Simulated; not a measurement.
# GdMg, PBE: a self-consistent calculation at fixed positions

Program: an electronic-structure code (development build), plane waves with its own PAW datasets. The cell is a known structure type with other elements put in, at an estimated volume. It was generated, and needn't be a real material.

## Input

Lengths are in Å, energies in eV and positions fractional. Keys for the starting density, mixing and convergence are left out.

```yaml
crystal:
  lattice:
    - [3.804241, 0.0, 0.0]
    - [0.0, 3.804241, 0.0]
    - [0.0, 0.0, 3.804241]
  atoms:
    - { symbol: Gd, position: [0.5, 0.5, 0.5] }
    - { symbol: Mg, position: [0.0, 0.0, 0.0] }
kpoints:
  mp_grid: { grid: [5, 5, 5], shift: [0.5, 0.5, 0.5] }
magnetization:
  spin_polarized: false
scf:
  occupations: { method: fermi_dirac, width: 0.0204 }
  lower_state_search: "off"
hamiltonian:
  pseudopotentials: { kind: paw }
  xc: pbe
basis:
  ecutwfc: 420
```

## Result

- Free energy: -11248.7346 eV per cell, -5624.3673 eV per atom (its zero depends on the PAW datasets)
- Energy extrapolated to zero smearing: -11248.7036 eV per cell
- Valence electrons: 28
- k-points at the start of the run: 10
- Spin: not polarised

Electrons near each atom are the smooth valence density's integral over a sphere (radii in Å: Gd 1.40, Mg 1.40). The spheres may overlap, only waves up to 11 Å⁻¹ are summed, and the values aren't ionic charges.

| Atom | Electrons |
|---|---|
| Gd 1 | 15.84 |
| Mg 2 | 8.97 |

Long-wave Fourier components of the smooth valence density, as its integral over the cell times exp(-iG·r), in electrons:

| h k l | d, Å | Re | Im |
|---|---|---|---|
| 0 0 1 | 3.804 | -4.62 | 0.00 |
| 0 1 0 | 3.804 | -4.62 | 0.00 |
| 1 0 0 | 3.804 | -4.62 | 0.00 |
| 0 1 1 | 2.690 | 16.3 | 0.00 |
| 0 1 -1 | 2.690 | 16.3 | 0.00 |
| 1 0 1 | 2.690 | 16.3 | 0.00 |
| 1 0 -1 | 2.690 | 16.3 | 0.00 |
| 1 1 0 | 2.690 | 16.3 | 0.00 |
| 1 -1 0 | 2.690 | 16.3 | 0.00 |
| 1 1 1 | 2.196 | -1.65 | 0.00 |
| 1 1 -1 | 2.196 | -1.65 | 0.00 |
| 1 -1 1 | 2.196 | -1.65 | 0.00 |
| 1 -1 -1 | 2.196 | -1.65 | 0.00 |
| 0 0 2 | 1.902 | 11.7 | 0.00 |

A later search on this cell and these settings reached a state 33 meV per atom lower, so the state above isn't the ground state.
